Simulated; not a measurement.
# Lu2Zn4, PBE: a self-consistent calculation at fixed positions

Program: an electronic-structure code (development build), plane waves with its own PAW datasets. The cell is a known structure type with other elements put in, at an estimated volume. It was generated, and needn't be a real material.

## Input

Lengths are in Å, energies in eV and positions fractional. Keys for the starting density, mixing and convergence are left out.

```yaml
crystal:
  lattice:
    - [-2.277457, 3.714747, 3.726661]
    - [4.554913, 0.0, 0.0]
    - [2.277457, 3.714747, -3.726661]
  atoms:
    - { symbol: Lu, position: [0.302, 0.052, 0.198] }
    - { symbol: Lu, position: [0.698, 0.948, 0.802] }
    - { symbol: Zn, position: [0.274, 0.335, 0.604] }
    - { symbol: Zn, position: [0.896, 0.335, 0.226] }
    - { symbol: Zn, position: [0.726, 0.665, 0.396] }
    - { symbol: Zn, position: [0.104, 0.665, 0.774] }
kpoints:
  mp_grid: { grid: [4, 5, 4], shift: [0.5, 0.0, 0.5] }
magnetization:
  spin_polarized: false
scf:
  occupations: { method: fermi_dirac }
  lower_state_search: "off"
hamiltonian:
  pseudopotentials: { kind: paw }
  xc: pbe
basis:
  ecutwfc: 420
```

## Result

- Free energy: -42742.8769 eV per cell, -7123.8128 eV per atom (its zero depends on the PAW datasets)
- Energy extrapolated to zero smearing: -42742.8172 eV per cell
- Valence electrons: 98
- k-points at the start of the run: 26
- Spin: not polarised

Electrons near each atom are the smooth valence density's integral over a sphere (radii in Å: Lu 1.40, Zn 1.40). The spheres may overlap, only waves up to 11 Å⁻¹ are summed, and the values aren't ionic charges.

| Atom | Electrons |
|---|---|
| Lu 1 | 22.74 |
| Lu 2 | 22.74 |
| Zn 3 | 11.27 |
| Zn 4 | 11.27 |
| Zn 5 | 11.27 |
| Zn 6 | 11.27 |

Long-wave Fourier components of the smooth valence density, as its integral over the cell times exp(-iG·r), in electrons:

| h k l | d, Å | Re | Im |
|---|---|---|---|
| 0 0 1 | 5.262 | 0.26 | 0.00 |
| 1 0 0 | 5.262 | -0.26 | 0.00 |
| 0 1 0 | 3.887 | 17.4 | 0.00 |
| 1 -1 -1 | 3.887 | 17.4 | 0.00 |
| 1 0 -1 | 3.727 | 12.3 | 0.00 |
| 1 0 1 | 3.715 | -11.0 | 0.00 |
| 0 1 -1 | 2.689 | 29.8 | 0.00 |
| 1 -1 -2 | 2.689 | 29.8 | 0.00 |
| 2 -1 -1 | 2.689 | -29.8 | 0.00 |
| 1 1 0 | 2.689 | -29.8 | 0.00 |
| 0 1 2 | 2.685 | -41.8 | 0.00 |
| 1 -1 1 | 2.685 | -41.8 | 0.00 |
| 2 -1 0 | 2.685 | -41.8 | 0.00 |
| 1 1 1 | 2.685 | -41.8 | 0.00 |

This state isn't known to be the ground state.
